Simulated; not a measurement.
# H3MgNb2O9, PBE: a self-consistent calculation at fixed positions

Program: an electronic-structure code (development build), plane waves with its own PAW datasets. The cell is a slab in vacuum. It was generated, and needn't be a real material.

## Input

Lengths are in Å, energies in eV and positions fractional. Keys for the starting density, mixing and convergence are left out.

```yaml
crystal:
  lattice:
    - [6.020013, 0.0, 0.0]
    - [-0.084609, -4.884283, 0.0]
    - [0.0, 0.0, 14.892349]
  atoms:
    - { symbol: H, position: [0.680823, 0.548449, 0.072438] }
    - { symbol: H, position: [0.336598, 0.039515, 0.161237] }
    - { symbol: H, position: [0.016547, 0.545777, 0.258271] }
    - { symbol: Mg, position: [0.515325, 0.546373, 0.261765] }
    - { symbol: Nb, position: [0.179854, 0.551757, 0.066811] }
    - { symbol: Nb, position: [0.827361, 0.054819, 0.164717] }
    - { symbol: O, position: [0.001035, 0.800069, 0.117033] }
    - { symbol: O, position: [0.004481, 0.060654, 0.257349] }
    - { symbol: O, position: [0.006098, 0.287654, 0.113769] }
    - { symbol: O, position: [0.323357, 0.307478, 0.026306] }
    - { symbol: O, position: [0.331377, 0.550187, 0.161006] }
    - { symbol: O, position: [0.333157, 0.776678, 0.026439] }
    - { symbol: O, position: [0.679362, 0.048346, 0.071631] }
    - { symbol: O, position: [0.68748, 0.295151, 0.208883] }
    - { symbol: O, position: [0.672791, 0.802504, 0.205981] }
kpoints:
  mp_grid: { grid: [3, 4, 1], shift: [0.5, 0.0, 0.0] }
magnetization:
  spin_polarized: false
scf:
  occupations: { method: fermi_dirac }
  lower_state_search: "off"
hamiltonian:
  pseudopotentials: { kind: paw }
  xc: pbe
basis:
  ecutwfc: 420
```

## Result

- Free energy: -16148.7314 eV per cell, -1076.5821 eV per atom (its zero depends on the PAW datasets)
- Energy extrapolated to zero smearing: -16148.5334 eV per cell
- Valence electrons: 93
- k-points at the start of the run: 7
- Spin: not polarised

Electrons near each atom are the smooth valence density's integral over a sphere (radii in Å: H 0.66, Mg 1.40, Nb 1.40, O 0.95). The spheres may overlap, only waves up to 11 Å⁻¹ are summed, and the values aren't ionic charges.

| Atom | Electrons |
|---|---|
| H 1 | 0.33 |
| H 2 | 0.33 |
| H 3 | 0.38 |
| Mg 4 | 10.32 |
| Nb 5 | 15.76 |
| Nb 6 | 16.33 |
| O 7 | 5.92 |
| O 8 | 5.62 |
| O 9 | 5.99 |
| O 10 | 5.83 |
| O 11 | 5.89 |
| O 12 | 5.95 |
| O 13 | 5.74 |
| O 14 | 6.06 |
| O 15 | 5.98 |

Long-wave Fourier components of the smooth valence density, as its integral over the cell times exp(-iG·r), in electrons:

| h k l | d, Å | Re | Im |
|---|---|---|---|
| 0 0 1 | 14.892 | 50.6 | -62.7 |
| 0 0 2 | 7.446 | -10.1 | -48.9 |
| 1 0 0 | 6.019 | 2.57 | 0.69 |
| 1 0 1 | 5.580 | 14.8 | -11.0 |
| 1 0 -1 | 5.580 | -6.17 | -6.80 |
| 0 0 3 | 4.964 | -13.7 | -8.28 |
| 0 1 0 | 4.884 | -3.79 | 0.49 |
| 1 0 2 | 4.681 | 4.69 | -31.3 |
| 1 0 -2 | 4.681 | 0.60 | -12.7 |
| 0 1 1 | 4.641 | -2.55 | 1.74 |
| 0 1 -1 | 4.641 | -1.88 | -0.27 |
| 0 1 2 | 4.084 | -2.71 | 0.14 |
| 0 1 -2 | 4.084 | -2.28 | 2.64 |
| 1 0 3 | 3.830 | -21.9 | -29.8 |

This state isn't known to be the ground state.
